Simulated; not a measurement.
# Gd2Cu2Ga6, PBE: a self-consistent calculation at fixed positions

Program: an electronic-structure code (development build), plane waves with its own PAW datasets. The cell matches entry 4344617 of the Crystallography Open Database, at 1.030 times its volume per atom.

## Input

Lengths are in Å, energies in eV and positions fractional. Keys for the starting density, mixing and convergence are left out.

```yaml
crystal:
  lattice:
    - [0.0, 0.0, 10.63758878]
    - [4.16001863, 0.0, 0.0]
    - [0.0, 4.16001863, 0.0]
  atoms:
    - { symbol: Gd, position: [0.11609, 0.0, 0.0] }
    - { symbol: Gd, position: [0.61609, 0.5, 0.5] }
    - { symbol: Cu, position: [0.0141, 0.5, 0.5] }
    - { symbol: Cu, position: [0.5141, 0.0, 0.0] }
    - { symbol: Ga, position: [0.36627, 0.0, 0.5] }
    - { symbol: Ga, position: [0.86627, 0.5, 0.0] }
    - { symbol: Ga, position: [0.36627, 0.5, 0.0] }
    - { symbol: Ga, position: [0.86627, 0.0, 0.5] }
    - { symbol: Ga, position: [0.2359, 0.5, 0.5] }
    - { symbol: Ga, position: [0.7359, 0.0, 0.0] }
kpoints:
  mp_grid: { grid: [2, 4, 4], shift: [0.5, 0.5, 0.5] }
magnetization:
  spin_polarized: true
scf:
  occupations: { method: cold, width: 0.0305 }
hamiltonian:
  pseudopotentials: { kind: paw }
  xc: pbe
basis:
  ecutwfc: 420
```

## Result

- Free energy: -54617.0916 eV per cell, -5461.7092 eV per atom (its zero depends on the PAW datasets)
- Energy extrapolated to zero smearing: -54617.0909 eV per cell
- Valence electrons: 152
- k-points at the start of the run: 3
- Spin: collinear
- Total spin moment of the cell: about 14.0 μB

Electrons near each atom are the smooth valence density's integral over a sphere (radii in Å: Gd 1.40, Cu 1.40, Ga 1.40). The spheres may overlap, only waves up to 11 Å⁻¹ are summed, and the values aren't ionic charges. The spin moments are the program's own, from other spheres that don't overlap.

| Atom | Electrons | Spin moment, μB |
|---|---|---|
| Gd 1 | 15.69 | 6.96 |
| Gd 2 | 15.69 | 6.96 |
| Cu 3 | 18.74 | 0.01 |
| Cu 4 | 18.74 | 0.01 |
| Ga 5 | 12.22 | -0.02 |
| Ga 6 | 12.22 | -0.02 |
| Ga 7 | 12.22 | -0.02 |
| Ga 8 | 12.22 | -0.02 |
| Ga 9 | 12.43 | -0.01 |
| Ga 10 | 12.43 | -0.01 |

Long-wave Fourier components of the smooth valence density, as its integral over the cell times exp(-iG·r), in electrons:

| h k l | d, Å | Re | Im |
|---|---|---|---|
| 2 0 0 | 5.319 | 10.1 | 5.84 |
| 1 0 1 | 3.874 | -15.2 | 6.68 |
| 1 0 -1 | 3.874 | -15.2 | 6.68 |
| 1 1 0 | 3.874 | -15.2 | 6.68 |
| 1 -1 0 | 3.874 | -15.2 | 6.68 |
| 0 1 1 | 2.942 | 31.1 | 0.00 |
| 0 1 -1 | 2.942 | 31.1 | 0.00 |
| 3 0 1 | 2.699 | -33.1 | -24.6 |
| 3 0 -1 | 2.699 | -33.1 | -24.6 |
| 3 1 0 | 2.699 | -33.1 | -24.6 |
| 3 -1 0 | 2.699 | -33.1 | -24.6 |
| 4 0 0 | 2.659 | -9.50 | -15.2 |
| 2 1 1 | 2.574 | 15.7 | -58.4 |
| 2 1 -1 | 2.574 | 15.7 | -58.4 |

This state isn't known to be the ground state.
